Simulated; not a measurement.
# B2Na2P4Hf4, r2SCAN: a self-consistent calculation at fixed positions

Program: an electronic-structure code (development build), plane waves with its own PAW datasets. The cell is a known structure type with other elements put in, at an estimated volume. It was generated, and needn't be a real material.

## Input

Lengths are in Å, energies in eV and positions fractional. Keys for the starting density, mixing and convergence are left out.

```yaml
crystal:
  lattice:
    - [0.0, 4.598997, 0.0]
    - [5.773404, -2.299498, 0.0]
    - [-0.058619, 2.299498, -9.533604]
  atoms:
    - { symbol: B, position: [0.5, 0.0, 0.0] }
    - { symbol: Na, position: [0.29713, 0.46063, 0.86637] }
    - { symbol: Na, position: [0.70287, 0.53937, 0.13363] }
    - { symbol: P, position: [0.46684, 0.30779, 0.37411] }
    - { symbol: P, position: [0.53316, 0.69221, 0.62589] }
    - { symbol: Hf, position: [0.01732, 0.8547, 0.82006] }
    - { symbol: Hf, position: [0.98268, 0.1453, 0.17994] }
    - { symbol: B, position: [0.5, 0.5, 0.5] }
    - { symbol: P, position: [0.33593, 0.76023, 0.08837] }
    - { symbol: P, position: [0.66407, 0.23977, 0.91163] }
    - { symbol: Hf, position: [0.17723, 0.7629, 0.40844] }
    - { symbol: Hf, position: [0.82277, 0.2371, 0.59156] }
kpoints:
  mp_grid: { grid: [4, 3, 2], shift: [0.5, 0.0, 0.0] }
magnetization:
  spin_polarized: false
scf:
  occupations: { method: fermi_dirac, width: 0.0174 }
  lower_state_search: "off"
hamiltonian:
  pseudopotentials: { kind: paw }
  xc: r2scan
basis:
  ecutwfc: 500
```

## Result

- Free energy: -69251.8866 eV per cell, -5770.9906 eV per atom (its zero depends on the PAW datasets)
- Energy extrapolated to zero smearing: -69251.8800 eV per cell
- Valence electrons: 148
- k-points at the start of the run: 12
- Spin: not polarised

Electrons near each atom are the smooth valence density's integral over a sphere (radii in Å: B 1.15, Na 1.40, P 1.39, Hf 1.40). The spheres may overlap, only waves up to 11 Å⁻¹ are summed, and the values aren't ionic charges.

| Atom | Electrons |
|---|---|
| B 1 | 3.65 |
| Na 2 | 8.52 |
| Na 3 | 8.52 |
| P 4 | 4.90 |
| P 5 | 4.90 |
| Hf 6 | 23.58 |
| Hf 7 | 23.58 |
| B 8 | 3.67 |
| P 9 | 4.94 |
| P 10 | 4.94 |
| Hf 11 | 23.53 |
| Hf 12 | 23.53 |

Long-wave Fourier components of the smooth valence density, as its integral over the cell times exp(-iG·r), in electrons:

| h k l | d, Å | Re | Im |
|---|---|---|---|
| 0 0 1 | 9.534 | -7.62 | 0.00 |
| 0 1 0 | 5.773 | 13.7 | 0.00 |
| 0 1 -1 | 4.952 | 10.5 | 0.00 |
| 0 1 1 | 4.925 | -0.73 | 0.00 |
| 0 0 2 | 4.767 | -4.19 | 0.00 |
| 1 -1 1 | 4.171 | 41.6 | 0.00 |
| 1 0 0 | 4.171 | 41.6 | 0.00 |
| 1 0 1 | 4.167 | -8.11 | 0.00 |
| 1 -1 0 | 4.167 | -8.11 | 0.00 |
| 0 1 -2 | 3.687 | 33.6 | 0.00 |
| 0 1 2 | 3.665 | -58.1 | 0.00 |
| 1 -1 2 | 3.550 | 7.90 | 0.00 |
| 1 0 -1 | 3.550 | 7.89 | 0.00 |
| 1 0 2 | 3.542 | 23.6 | 0.00 |

This state isn't known to be the ground state.
